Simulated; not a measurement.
# SnHfPd, PBE: a self-consistent calculation at fixed positions

Program: an electronic-structure code (development build), plane waves with its own PAW datasets. The cell is strained, with displaced atoms. It was generated, and needn't be a real material.

## Input

Lengths are in Å, energies in eV and positions fractional. Keys for the starting density, mixing and convergence are left out.

```yaml
crystal:
  lattice:
    - [0.020151, 3.176931, 3.184971]
    - [3.157784, 0.009532, 3.19559]
    - [3.129635, 3.159401, 0.037681]
  atoms:
    - { symbol: Sn, position: [0.487797, 0.500006, 0.495937] }
    - { symbol: Hf, position: [0.018625, 0.99077, 0.971012] }
    - { symbol: Pd, position: [0.232528, 0.27596, 0.254365] }
kpoints:
  mp_grid: { grid: [5, 5, 5], shift: [0.0, 0.5, 0.5] }
magnetization:
  spin_polarized: false
scf:
  occupations: { method: fermi_dirac }
  lower_state_search: "off"
hamiltonian:
  pseudopotentials: { kind: paw }
  xc: pbe
basis:
  ecutwfc: 420
```

## Result

- Free energy: -28720.3115 eV per cell, -9573.4372 eV per atom (its zero depends on the PAW datasets)
- Energy extrapolated to zero smearing: -28720.3092 eV per cell
- Valence electrons: 58
- k-points at the start of the run: 63
- Spin: not polarised

Electrons near each atom are the smooth valence density's integral over a sphere (radii in Å: Sn 1.40, Hf 1.40, Pd 1.40). The spheres may overlap, only waves up to 11 Å⁻¹ are summed, and the values aren't ionic charges.

| Atom | Electrons |
|---|---|
| Sn 1 | 12.47 |
| Hf 2 | 23.95 |
| Pd 3 | 17.67 |

Long-wave Fourier components of the smooth valence density, as the integral over the cell of the density times exp(-iG·r), in electrons:

| h k l | d, Å | Re | Im |
|---|---|---|---|
| 1 1 1 | 3.670 | 10.9 | 14.7 |
| 0 1 0 | 3.656 | 7.68 | -12.0 |
| 1 0 0 | 3.639 | 11.3 | -16.2 |
| 0 0 1 | 3.612 | 9.16 | -9.96 |
| 1 1 0 | 3.171 | 14.3 | 0.24 |
| 1 0 1 | 3.163 | 14.3 | 1.04 |
| 0 1 1 | 3.133 | 13.9 | 6.75 |
| 2 1 1 | 2.249 | 28.4 | 1.40 |
| 1 2 1 | 2.246 | 27.8 | 1.00 |
| 0 1 -1 | 2.230 | 27.9 | -2.99 |
| 1 -1 0 | 2.229 | 27.6 | 0.38 |
| 1 1 2 | 2.223 | 27.3 | 3.91 |
| 1 0 -1 | 2.212 | 27.2 | -2.53 |
| 2 2 1 | 1.922 | 5.82 | -6.86 |

This state isn't known to be the ground state.
